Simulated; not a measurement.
# Ru4Th2, a composed functional: a self-consistent calculation at fixed positions

Program: an electronic-structure code (development build), plane waves with its own PAW datasets. The cell is a known structure type with other elements put in, at an estimated volume. It was generated, and needn't be a real material.

## Input

Lengths are in Å, energies in eV and positions fractional. Keys for the starting density, mixing and convergence are left out.

```yaml
crystal:
  lattice:
    - [0.0, 3.896674, 3.896674]
    - [3.896674, 0.0, 3.896674]
    - [3.896674, 3.896674, 0.0]
  atoms:
    - { symbol: Ru, position: [0.625, 0.625, 0.625] }
    - { symbol: Ru, position: [0.125, 0.625, 0.625] }
    - { symbol: Ru, position: [0.625, 0.625, 0.125] }
    - { symbol: Ru, position: [0.625, 0.125, 0.625] }
    - { symbol: Th, position: [0.0, 0.0, 0.0] }
    - { symbol: Th, position: [0.25, 0.25, 0.25] }
kpoints:
  mp_grid: { grid: [2, 2, 2], shift: [0, 0, 0] }
magnetization:
  spin_polarized: false
scf:
  occupations: { method: fermi_dirac }
hamiltonian:
  pseudopotentials: { kind: paw }
  xc: { preset: r2scan0, exx: 0.108 }
basis:
  ecutwfc: 500
```

## Result

The hybrid ran on the mesh above. Its free energy and density were then corrected to a 4×4×4 mesh, by adding the change that an r2SCAN run showed between the two meshes.

- Free energy: -50047.4641 eV per cell, -8341.2440 eV per atom (its zero depends on the PAW datasets)
- Valence electrons: 88
- k-points at the start of the run: 3
- Spin: not polarised

Electrons near each atom are the smooth valence density's integral over a sphere (radii in Å: Ru 1.40, Th 1.40). The spheres may overlap, only waves up to 11 Å⁻¹ are summed, and the values aren't ionic charges.

| Atom | Electrons |
|---|---|
| Ru 1 | 15.17 |
| Ru 2 | 15.17 |
| Ru 3 | 15.17 |
| Ru 4 | 15.17 |
| Th 5 | 8.58 |
| Th 6 | 8.58 |

Long-wave Fourier components of the smooth valence density, as its integral over the cell times exp(-iG·r), in electrons:

| h k l | d, Å | Re | Im |
|---|---|---|---|
| 0 0 1 | 4.500 | -11.0 | 11.0 |
| 0 1 0 | 4.500 | -11.0 | 11.0 |
| 1 0 0 | 4.500 | -11.0 | 11.0 |
| 1 1 1 | 4.500 | -11.0 | -11.0 |
| 0 1 -1 | 2.755 | 6.07 | 0.00 |
| 1 0 -1 | 2.755 | 6.07 | 0.00 |
| 1 1 2 | 2.755 | 6.07 | 0.00 |
| 1 2 1 | 2.755 | 6.07 | 0.00 |
| 1 -1 0 | 2.755 | 6.07 | 0.00 |
| 2 1 1 | 2.755 | 6.07 | 0.00 |
| 0 1 2 | 2.350 | 12.4 | 12.4 |
| 0 2 1 | 2.350 | 12.4 | 12.4 |
| 1 0 2 | 2.350 | 12.4 | 12.4 |
| 1 1 -1 | 2.350 | 12.4 | -12.4 |

This state isn't known to be the ground state.
